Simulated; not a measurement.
# AlTiCu2, r2SCAN: a self-consistent calculation at fixed positions

Program: an electronic-structure code (development build), plane waves with its own PAW datasets. The cell is disordered. It was generated, and needn't be a real material.

## Input

Lengths are in Å, energies in eV and positions fractional. Keys for the starting density, mixing and convergence are left out.

```yaml
crystal:
  lattice:
    - [3.83507, 0.931012, 0.17018]
    - [0.0995, 4.245874, -0.409994]
    - [0.394937, -0.275566, 3.860369]
  atoms:
    - { symbol: Al, position: [0.692449, 0.926726, 0.406762] }
    - { symbol: Ti, position: [0.717683, 0.367386, 0.924883] }
    - { symbol: Cu, position: [0.240725, 0.471468, 0.510702] }
    - { symbol: Cu, position: [0.236043, 0.928132, 0.060893] }
kpoints:
  mp_grid: { grid: [5, 5, 5], shift: [0.0, 0.0, 0.5] }
magnetization:
  spin_polarized: false
scf:
  occupations: { method: fermi_dirac, width: 0.0163 }
  lower_state_search: "off"
hamiltonian:
  pseudopotentials: { kind: paw }
  xc: r2scan
basis:
  ecutwfc: 500
```

## Result

- Free energy: -16306.5312 eV per cell, -4076.6328 eV per atom (its zero depends on the PAW datasets)
- Energy extrapolated to zero smearing: -16306.5301 eV per cell
- Valence electrons: 53
- k-points at the start of the run: 63
- Spin: not polarised

Electrons near each atom are the smooth valence density's integral over a sphere (radii in Å: Al 1.40, Ti 1.40, Cu 1.40). The spheres may overlap, only waves up to 11 Å⁻¹ are summed, and the values aren't ionic charges.

| Atom | Electrons |
|---|---|
| Al 1 | 2.32 |
| Ti 2 | 10.85 |
| Cu 3 | 18.62 |
| Cu 4 | 18.72 |

Long-wave Fourier components of the smooth valence density, as the integral over the cell of the density times exp(-iG·r), in electrons:

| h k l | d, Å | Re | Im |
|---|---|---|---|
| 0 1 0 | 4.042 | -6.21 | -1.80 |
| 0 0 1 | 3.780 | 5.57 | -1.65 |
| 1 0 0 | 3.763 | 0.17 | -22.4 |
| 1 1 0 | 3.243 | 10.3 | -1.69 |
| 0 1 -1 | 3.092 | 16.7 | 12.1 |
| 1 0 1 | 2.934 | -8.11 | 5.88 |
| 0 1 1 | 2.517 | 24.8 | -3.56 |
| 1 1 -1 | 2.477 | 17.8 | -25.7 |
| 1 0 -1 | 2.461 | 5.87 | 7.07 |
| 1 1 1 | 2.445 | 10.2 | -26.2 |
| 1 -1 0 | 2.436 | -6.56 | -4.00 |
| 1 -1 1 | 2.309 | -11.7 | -27.2 |
| 1 2 0 | 2.033 | 9.74 | -18.2 |
| 0 2 0 | 2.021 | 17.2 | 17.7 |

This state isn't known to be the ground state.
